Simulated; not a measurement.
# Cl6Cr2Cs2, BLYP: a self-consistent calculation at fixed positions

Program: an electronic-structure code (development build), plane waves with its own PAW datasets. The cell is a known structure type with other elements put in, then strained and with its atoms displaced. It was generated, and needn't be a real material.

## Input

Lengths are in Å, energies in eV and positions fractional. Keys for the starting density, mixing and convergence are left out.

```yaml
crystal:
  lattice:
    - [3.650462, 6.389017, 0.027923]
    - [-3.655031, 6.391655, 0.028151]
    - [-0.000196, 0.027758, 6.263835]
  atoms:
    - { symbol: Cl, position: [0.206501, 0.636886, 0.301382] }
    - { symbol: Cl, position: [0.307719, 0.838033, 0.775926] }
    - { symbol: Cl, position: [0.15743, 0.161654, 0.264459] }
    - { symbol: Cl, position: [0.860581, 0.301807, 0.771816] }
    - { symbol: Cl, position: [0.713651, 0.10927, 0.30907] }
    - { symbol: Cl, position: [0.817933, 0.832075, 0.799398] }
    - { symbol: Cr, position: [0.038651, 0.979889, 0.985145] }
    - { symbol: Cr, position: [0.978675, 0.028221, 0.527595] }
    - { symbol: Cs, position: [0.352895, 0.328874, 0.734115] }
    - { symbol: Cs, position: [0.655231, 0.656922, 0.270203] }
kpoints:
  mp_grid: { grid: [3, 3, 3], shift: [0.0, 0.0, 0.5] }
magnetization:
  spin_polarized: false
scf:
  occupations: { method: fermi_dirac }
  lower_state_search: "off"
hamiltonian:
  pseudopotentials: { kind: paw }
  xc: blyp
basis:
  ecutwfc: 420
```

## Result

- Free energy: -24666.2135 eV per cell, -2466.6214 eV per atom (its zero depends on the PAW datasets)
- Energy extrapolated to zero smearing: -24665.9685 eV per cell
- Valence electrons: 88
- k-points at the start of the run: 14
- Spin: not polarised

Electrons near each atom are the smooth valence density's integral over a sphere (radii in Å: Cl 1.28, Cr 1.40, Cs 1.40). The spheres may overlap, only waves up to 11 Å⁻¹ are summed, and the values aren't ionic charges.

| Atom | Electrons |
|---|---|
| Cl 1 | 6.18 |
| Cl 2 | 6.32 |
| Cl 3 | 6.19 |
| Cl 4 | 6.27 |
| Cl 5 | 6.28 |
| Cl 6 | 6.17 |
| Cr 7 | 13.15 |
| Cr 8 | 13.17 |
| Cs 9 | 6.68 |
| Cs 10 | 6.68 |

Long-wave Fourier components of the smooth valence density, as its integral over the cell times exp(-iG·r), in electrons:

| h k l | d, Å | Re | Im |
|---|---|---|---|
| 1 1 0 | 6.390 | 26.3 | -2.06 |
| 0 1 0 | 6.344 | 25.9 | -0.59 |
| 1 0 0 | 6.340 | 24.5 | -1.67 |
| 0 0 1 | 6.264 | -2.41 | 3.60 |
| 1 1 1 | 4.493 | -2.35 | -0.33 |
| 0 1 1 | 4.467 | 2.86 | 8.81 |
| 1 0 1 | 4.466 | 1.48 | 0.25 |
| 1 1 -1 | 4.454 | 0.08 | -6.33 |
| 0 1 -1 | 4.447 | -0.43 | 1.37 |
| 1 0 -1 | 4.446 | 0.74 | -6.20 |
| 1 2 0 | 3.681 | 19.7 | -2.09 |
| 2 1 0 | 3.679 | 19.6 | -6.69 |
| 1 -1 0 | 3.653 | 20.7 | 4.78 |
| 2 2 0 | 3.195 | 4.36 | -4.61 |

This state isn't known to be the ground state.
